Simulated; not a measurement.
# F6MgPd, a composed functional: a self-consistent calculation at fixed positions

Program: an electronic-structure code (development build), plane waves with its own PAW datasets. The cell is strained, with displaced atoms. It was generated, and needn't be a real material.

## Input

Lengths are in Å, energies in eV and positions fractional. Keys for the starting density, mixing and convergence are left out.

```yaml
crystal:
  lattice:
    - [2.358372, 4.290776, 0.023054]
    - [-2.519143, 4.383598, -0.054127]
    - [0.123228, -2.907645, 4.736624]
  atoms:
    - { symbol: F, position: [0.260225, 0.602638, 0.771434] }
    - { symbol: F, position: [0.914301, 0.247546, 0.788868] }
    - { symbol: F, position: [0.615285, 0.913851, 0.761224] }
    - { symbol: F, position: [0.763277, 0.377398, 0.229164] }
    - { symbol: F, position: [0.092013, 0.748791, 0.217123] }
    - { symbol: F, position: [0.36665, 0.097682, 0.229354] }
    - { symbol: Mg, position: [0.518066, 0.486572, 0.503254] }
    - { symbol: Pd, position: [0.980754, 0.011919, 0.003786] }
kpoints:
  mp_grid: { grid: [5, 5, 4], shift: [0.5, 0.5, 0.0] }
magnetization:
  spin_polarized: false
scf:
  occupations: { method: fermi_dirac }
  lower_state_search: "off"
hamiltonian:
  pseudopotentials: { kind: paw }
  xc: { exchange: r2scan, correlation: pbesol }
basis:
  ecutwfc: 500
```

## Result

- Free energy: -13790.9036 eV per cell, -1723.8630 eV per atom (its zero depends on the PAW datasets)
- Energy extrapolated to zero smearing: -13790.9036 eV per cell
- Valence electrons: 70
- k-points at the start of the run: 51
- Spin: not polarised

Electrons near each atom are the smooth valence density's integral over a sphere (radii in Å: F 0.96, Mg 1.40, Pd 1.40). The spheres may overlap, only waves up to 11 Å⁻¹ are summed, and the values aren't ionic charges.

| Atom | Electrons |
|---|---|
| F 1 | 6.74 |
| F 2 | 6.77 |
| F 3 | 6.79 |
| F 4 | 6.86 |
| F 5 | 6.75 |
| F 6 | 6.77 |
| Mg 7 | 9.13 |
| Pd 8 | 18.56 |

Long-wave Fourier components of the smooth valence density, as its integral over the cell times exp(-iG·r), in electrons:

| h k l | d, Å | Re | Im |
|---|---|---|---|
| 0 0 1 | 4.724 | 12.1 | -0.15 |
| 1 1 -1 | 4.152 | 8.77 | 0.77 |
| 0 1 0 | 4.096 | 6.75 | -2.60 |
| 1 0 0 | 4.036 | 7.45 | 1.72 |
| 0 1 -1 | 3.737 | 22.7 | -0.25 |
| 1 1 0 | 3.688 | 22.7 | 0.03 |
| 1 0 -1 | 3.566 | 24.0 | 2.17 |
| 1 1 -2 | 2.752 | 14.4 | 0.45 |
| 1 0 1 | 2.735 | 16.0 | -1.23 |
| 0 1 1 | 2.700 | 14.6 | -1.11 |
| 1 2 -1 | 2.527 | 1.92 | 0.36 |
| 2 1 -1 | 2.446 | 1.04 | 1.09 |
| 1 -1 0 | 2.437 | 2.30 | 1.40 |
| 0 1 -2 | 2.403 | 0.55 | -0.06 |

This state isn't known to be the ground state.
